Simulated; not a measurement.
# O2Hf2Ta2, revPBE: a self-consistent calculation at fixed positions

Program: an electronic-structure code (development build), plane waves with its own PAW datasets. The cell is a known structure type with other elements put in, at an estimated volume. It was generated, and needn't be a real material.

## Input

Lengths are in Å, energies in eV and positions fractional. Keys for the starting density, mixing and convergence are left out.

```yaml
crystal:
  lattice:
    - [3.364136, 0.0, 0.0]
    - [0.0, 3.364136, 0.0]
    - [0.0, 0.0, 7.634288]
  atoms:
    - { symbol: O, position: [0.0, 0.0, 0.0] }
    - { symbol: O, position: [0.5, 0.5, 0.0] }
    - { symbol: Hf, position: [0.0, 0.5, 0.1311] }
    - { symbol: Hf, position: [0.5, 0.0, 0.8689] }
    - { symbol: Ta, position: [0.0, 0.5, 0.6699] }
    - { symbol: Ta, position: [0.5, 0.0, 0.3301] }
kpoints:
  mp_grid: { grid: [5, 5, 3], shift: [0.0, 0.0, 0.0] }
magnetization:
  spin_polarized: false
scf:
  occupations: { method: fermi_dirac }
  lower_state_search: "off"
hamiltonian:
  pseudopotentials: { kind: paw }
  xc: revpbe
basis:
  ecutwfc: 420
```

## Result

- Free energy: -52474.6976 eV per cell, -8745.7829 eV per atom (its zero depends on the PAW datasets)
- Energy extrapolated to zero smearing: -52474.5895 eV per cell
- Valence electrons: 90
- k-points at the start of the run: 12
- Spin: not polarised

Electrons near each atom are the smooth valence density's integral over a sphere (radii in Å: O 0.95, Hf 1.40, Ta 1.40). The spheres may overlap, only waves up to 11 Å⁻¹ are summed, and the values aren't ionic charges.

| Atom | Electrons |
|---|---|
| O 1 | 6.12 |
| O 2 | 6.12 |
| Hf 3 | 25.29 |
| Hf 4 | 25.29 |
| Ta 5 | 11.14 |
| Ta 6 | 11.14 |

Long-wave Fourier components of the smooth valence density, as its integral over the cell times exp(-iG·r), in electrons:

| h k l | d, Å | Re | Im |
|---|---|---|---|
| 0 0 1 | 7.634 | 33.0 | 0.00 |
| 0 0 2 | 3.817 | -2.34 | 0.00 |
| 0 1 1 | 3.079 | 0.00 | 14.4 |
| 0 1 -1 | 3.079 | 0.00 | -14.4 |
| 1 0 1 | 3.079 | 0.00 | -14.4 |
| 1 0 -1 | 3.079 | 0.00 | 14.4 |
| 0 0 3 | 2.545 | -5.59 | 0.00 |
| 0 1 2 | 2.524 | 0.00 | 39.4 |
| 0 1 -2 | 2.524 | 0.00 | -39.4 |
| 1 0 2 | 2.524 | 0.00 | -39.4 |
| 1 0 -2 | 2.524 | 0.00 | 39.4 |
| 1 1 0 | 2.379 | -30.9 | 0.00 |
| 1 -1 0 | 2.379 | -30.9 | 0.00 |
| 1 1 1 | 2.271 | -7.55 | 0.00 |

This state isn't known to be the ground state.
